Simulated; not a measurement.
# LaTe, a composed functional: a self-consistent calculation at fixed positions

Program: an electronic-structure code (development build), plane waves with its own PAW datasets. The cell matches entry 9008663 of the Crystallography Open Database, at 0.971 times its volume per atom.

## Input

Lengths are in Å, energies in eV and positions fractional. Keys for the starting density, mixing and convergence are left out.

```yaml
crystal:
  lattice:
    - [0.0, 3.17291339, 3.17291339]
    - [3.17291339, 0.0, 3.17291339]
    - [3.17291339, 3.17291339, 0.0]
  atoms:
    - { symbol: La, position: [0.0, 0.0, 0.0] }
    - { symbol: Te, position: [0.5, 0.5, 0.5] }
kpoints:
  mp_grid: { grid: [5, 5, 5], shift: [0.0, 0.0, 0.0] }
magnetization:
  spin_polarized: false
scf:
  occupations: { method: cold, width: 0.0233 }
  lower_state_search: "off"
hamiltonian:
  pseudopotentials: { kind: paw }
  xc: { exchange: { b88: 0.55, slater: 0.45 }, correlation: vwn5 }
basis:
  ecutwfc: 420
```

## Result

- Free energy: -13180.8045 eV per cell, -6590.4022 eV per atom (its zero depends on the PAW datasets)
- Energy extrapolated to zero smearing: -13180.8040 eV per cell
- Valence electrons: 27
- k-points at the start of the run: 10
- Spin: not polarised

Electrons near each atom are the smooth valence density's integral over a sphere (radii in Å: La 1.40, Te 1.40). The spheres may overlap, only waves up to 11 Å⁻¹ are summed, and the values aren't ionic charges.

| Atom | Electrons |
|---|---|
| La 1 | 8.27 |
| Te 2 | 14.35 |

Long-wave Fourier components of the smooth valence density, as its integral over the cell times exp(-iG·r), in electrons:

| h k l | d, Å | Re | Im |
|---|---|---|---|
| 0 0 1 | 3.664 | -5.66 | 0.00 |
| 0 1 0 | 3.664 | -5.66 | 0.00 |
| 1 0 0 | 3.664 | -5.66 | 0.00 |
| 1 1 1 | 3.664 | -5.66 | 0.00 |
| 0 1 1 | 3.173 | 14.3 | 0.00 |
| 1 0 1 | 3.173 | 14.3 | 0.00 |
| 1 1 0 | 3.173 | 14.3 | 0.00 |
| 0 1 -1 | 2.244 | 9.04 | 0.00 |
| 1 0 -1 | 2.244 | 9.04 | 0.00 |
| 1 1 2 | 2.244 | 9.04 | 0.00 |
| 1 -1 0 | 2.244 | 9.04 | 0.00 |
| 1 2 1 | 2.244 | 9.04 | 0.00 |
| 2 1 1 | 2.244 | 9.04 | 0.00 |
| 0 1 2 | 1.913 | -4.36 | 0.00 |

This state isn't known to be the ground state.
